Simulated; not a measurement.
# Si4As8, a composed functional: a self-consistent calculation at fixed positions

Program: an electronic-structure code (development build), plane waves with its own PAW datasets. The cell is a crystal's, with a point defect. It was generated, and needn't be a real material.

## Input

Lengths are in Å, energies in eV and positions fractional. Keys for the starting density, mixing and convergence are left out.

```yaml
crystal:
  lattice:
    - [6.186067, 0.003808, 0.018113]
    - [0.003808, 6.164824, -0.003971]
    - [0.018113, -0.003971, 6.174768]
  atoms:
    - { symbol: Si, position: [0.994408, 0.998836, 0.981135] }
    - { symbol: Si, position: [0.479854, 0.008547, 0.481122] }
    - { symbol: Si, position: [0.490776, 0.504782, 0.032765] }
    - { symbol: As, position: [0.993599, 0.499893, 0.554699] }
    - { symbol: Si, position: [0.385582, 0.39633, 0.416524] }
    - { symbol: As, position: [0.129012, 0.600312, 0.894163] }
    - { symbol: As, position: [0.893596, 0.124397, 0.589899] }
    - { symbol: As, position: [0.612855, 0.865113, 0.085162] }
    - { symbol: As, position: [0.629341, 0.60721, 0.618707] }
    - { symbol: As, position: [0.881741, 0.371614, 0.137132] }
    - { symbol: As, position: [0.11691, 0.866012, 0.369967] }
    - { symbol: As, position: [0.383498, 0.119864, 0.885982] }
kpoints:
  mp_grid: { grid: [3, 3, 3], shift: [0.0, 0.0, 0.0] }
magnetization:
  spin_polarized: false
scf:
  occupations: { method: tetrahedron }
  lower_state_search: "off"
hamiltonian:
  pseudopotentials: { kind: paw }
  xc: { exchange: r2scan, correlation: pbe }
basis:
  ecutwfc: 500
```

## Result

- Free energy: -41465.4569 eV per cell, -3455.4547 eV per atom (its zero depends on the PAW datasets)
- Valence electrons: 136
- k-points at the start of the run: 14
- Spin: not polarised

Electrons near each atom are the smooth valence density's integral over a sphere (radii in Å: Si 1.40, As 1.40). The spheres may overlap, only waves up to 11 Å⁻¹ are summed, and the values aren't ionic charges.

| Atom | Electrons |
|---|---|
| Si 1 | 3.18 |
| Si 2 | 3.14 |
| Si 3 | 3.34 |
| As 4 | 14.34 |
| Si 5 | 3.30 |
| As 6 | 14.22 |
| As 7 | 14.12 |
| As 8 | 14.17 |
| As 9 | 14.19 |
| As 10 | 14.01 |
| As 11 | 14.08 |
| As 12 | 14.08 |

Long-wave Fourier components of the smooth valence density, as its integral over the cell times exp(-iG·r), in electrons:

| h k l | d, Å | Re | Im |
|---|---|---|---|
| 1 0 0 | 6.186 | 18.4 | 6.37 |
| 0 0 1 | 6.175 | -1.68 | 8.97 |
| 0 1 0 | 6.165 | -6.25 | 6.15 |
| 1 0 1 | 4.383 | -14.1 | -11.3 |
| 1 1 0 | 4.369 | -10.4 | -12.1 |
| 0 1 -1 | 4.365 | 0.94 | 6.70 |
| 1 -1 0 | 4.364 | -19.6 | 0.71 |
| 0 1 1 | 4.360 | 9.73 | -10.1 |
| 1 0 -1 | 4.357 | -22.3 | -2.96 |
| 1 -1 1 | 3.572 | -12.8 | 8.33 |
| 1 1 1 | 3.572 | -28.1 | 0.23 |
| 1 1 -1 | 3.561 | -15.8 | 15.6 |
| 1 -1 -1 | 3.555 | -11.7 | -1.48 |
| 2 0 0 | 3.093 | 19.5 | -8.07 |

This state isn't known to be the ground state.
